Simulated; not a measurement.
# Cr2S2Li2, r2SCAN: a self-consistent calculation at fixed positions

Program: an electronic-structure code (development build), plane waves with its own PAW datasets. The cell is a known structure type with other elements put in, at an estimated volume. It was generated, and needn't be a real material.

## Input

Lengths are in Å, energies in eV and positions fractional. Keys for the starting density, mixing and convergence are left out.

```yaml
crystal:
  lattice:
    - [4.17304232, 0.0, 0.0]
    - [0.0, 4.17304232, 0.0]
    - [0.0, 0.0, 6.04861125]
  atoms:
    - { symbol: Cr, position: [0.0, 0.0, 0.0] }
    - { symbol: Cr, position: [0.5, 0.5, 0.0] }
    - { symbol: S, position: [0.0, 0.5, 0.758] }
    - { symbol: S, position: [0.5, 0.0, 0.242] }
    - { symbol: Li, position: [0.0, 0.0, 0.5] }
    - { symbol: Li, position: [0.5, 0.5, 0.5] }
kpoints:
  mp_grid: { grid: [4, 4, 3], shift: [0.0, 0.0, 0.5] }
magnetization:
  spin_polarized: false
scf:
  occupations: { method: fermi_dirac }
  lower_state_search: "off"
hamiltonian:
  pseudopotentials: { kind: paw }
  xc: r2scan
basis:
  ecutwfc: 500
```

## Result

- Free energy: -8988.0095 eV per cell, -1498.0016 eV per atom (its zero depends on the PAW datasets)
- Energy extrapolated to zero smearing: -8987.9165 eV per cell
- Valence electrons: 46
- k-points at the start of the run: 12
- Spin: not polarised

Electrons near each atom are the smooth valence density's integral over a sphere (radii in Å: Cr 1.40, S 1.32, Li 1.40). The spheres may overlap, only waves up to 11 Å⁻¹ are summed, and the values aren't ionic charges.

| Atom | Electrons |
|---|---|
| Cr 1 | 13.10 |
| Cr 2 | 13.10 |
| S 3 | 5.40 |
| S 4 | 5.40 |
| Li 5 | 2.63 |
| Li 6 | 2.63 |

Long-wave Fourier components of the smooth valence density, as its integral over the cell times exp(-iG·r), in electrons:

| h k l | d, Å | Re | Im |
|---|---|---|---|
| 0 0 1 | 6.049 | 20.5 | 0.00 |
| 0 1 1 | 3.435 | 0.00 | -6.37 |
| 0 1 -1 | 3.435 | 0.00 | 6.37 |
| 1 0 1 | 3.435 | 0.00 | 6.37 |
| 1 0 -1 | 3.435 | 0.00 | -6.37 |
| 0 0 2 | 3.024 | 17.2 | 0.00 |
| 1 1 0 | 2.951 | 17.0 | 0.00 |
| 1 -1 0 | 2.951 | 17.0 | 0.00 |
| 1 1 1 | 2.652 | 13.6 | 0.00 |
| 1 1 -1 | 2.652 | 13.6 | 0.00 |
| 1 -1 1 | 2.652 | 13.6 | 0.00 |
| 1 -1 -1 | 2.652 | 13.6 | 0.00 |
| 0 1 2 | 2.449 | 0.00 | -0.23 |
| 0 1 -2 | 2.449 | 0.00 | 0.23 |

This state isn't known to be the ground state.
